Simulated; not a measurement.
# GdBr, PBE: a self-consistent calculation at fixed positions

Program: an electronic-structure code (development build), plane waves with its own PAW datasets. The cell is a known structure type with other elements put in, then strained and with its atoms displaced. It was generated, and needn't be a real material.

## Input

Lengths are in Å, energies in eV and positions fractional. Keys for the starting density, mixing and convergence are left out.

```yaml
crystal:
  lattice:
    - [-0.076612, 3.130851, 3.028921]
    - [3.201779, -0.109049, 3.061358]
    - [3.212708, 3.174217, -0.119978]
  atoms:
    - { symbol: Gd, position: [0.995515, 0.954277, 0.056767] }
    - { symbol: Br, position: [0.50176, 0.545247, 0.496239] }
kpoints:
  mp_grid: { grid: [5, 5, 5], shift: [0.5, 0.5, 0.0] }
magnetization:
  spin_polarized: false
scf:
  occupations: { method: fermi_dirac }
  lower_state_search: "off"
hamiltonian:
  pseudopotentials: { kind: paw }
  xc: pbe
basis:
  ecutwfc: 420
```

## Result

- Free energy: -12110.6640 eV per cell, -6055.3320 eV per atom (its zero depends on the PAW datasets)
- Energy extrapolated to zero smearing: -12110.2281 eV per cell
- Valence electrons: 25
- k-points at the start of the run: 63
- Spin: not polarised

Electrons near each atom are the smooth valence density's integral over a sphere (radii in Å: Gd 1.40, Br 1.40). The spheres may overlap, only waves up to 11 Å⁻¹ are summed, and the values aren't ionic charges.

| Atom | Electrons |
|---|---|
| Gd 1 | 15.87 |
| Br 2 | 6.12 |

Long-wave Fourier components of the smooth valence density, as its integral over the cell times exp(-iG·r), in electrons:

| h k l | d, Å | Re | Im |
|---|---|---|---|
| 0 0 1 | 3.746 | 7.69 | -4.47 |
| 0 1 0 | 3.726 | 8.11 | 4.66 |
| 1 0 0 | 3.673 | 8.41 | 0.40 |
| 1 1 1 | 3.558 | 8.42 | 0.53 |
| 0 1 1 | 3.244 | 14.4 | -1.61 |
| 1 0 1 | 3.204 | 13.7 | -3.58 |
| 1 1 0 | 3.102 | 13.2 | 2.52 |
| 1 -1 0 | 2.304 | 9.34 | -1.71 |
| 0 1 -1 | 2.285 | 7.82 | 4.44 |
| 1 0 -1 | 2.274 | 8.85 | 2.97 |
| 1 1 2 | 2.256 | 8.67 | -3.43 |
| 1 2 1 | 2.211 | 8.59 | 1.24 |
| 2 1 1 | 2.176 | 8.70 | -0.42 |
| 1 -1 -1 | 1.964 | 5.88 | 0.49 |

This state isn't known to be the ground state.
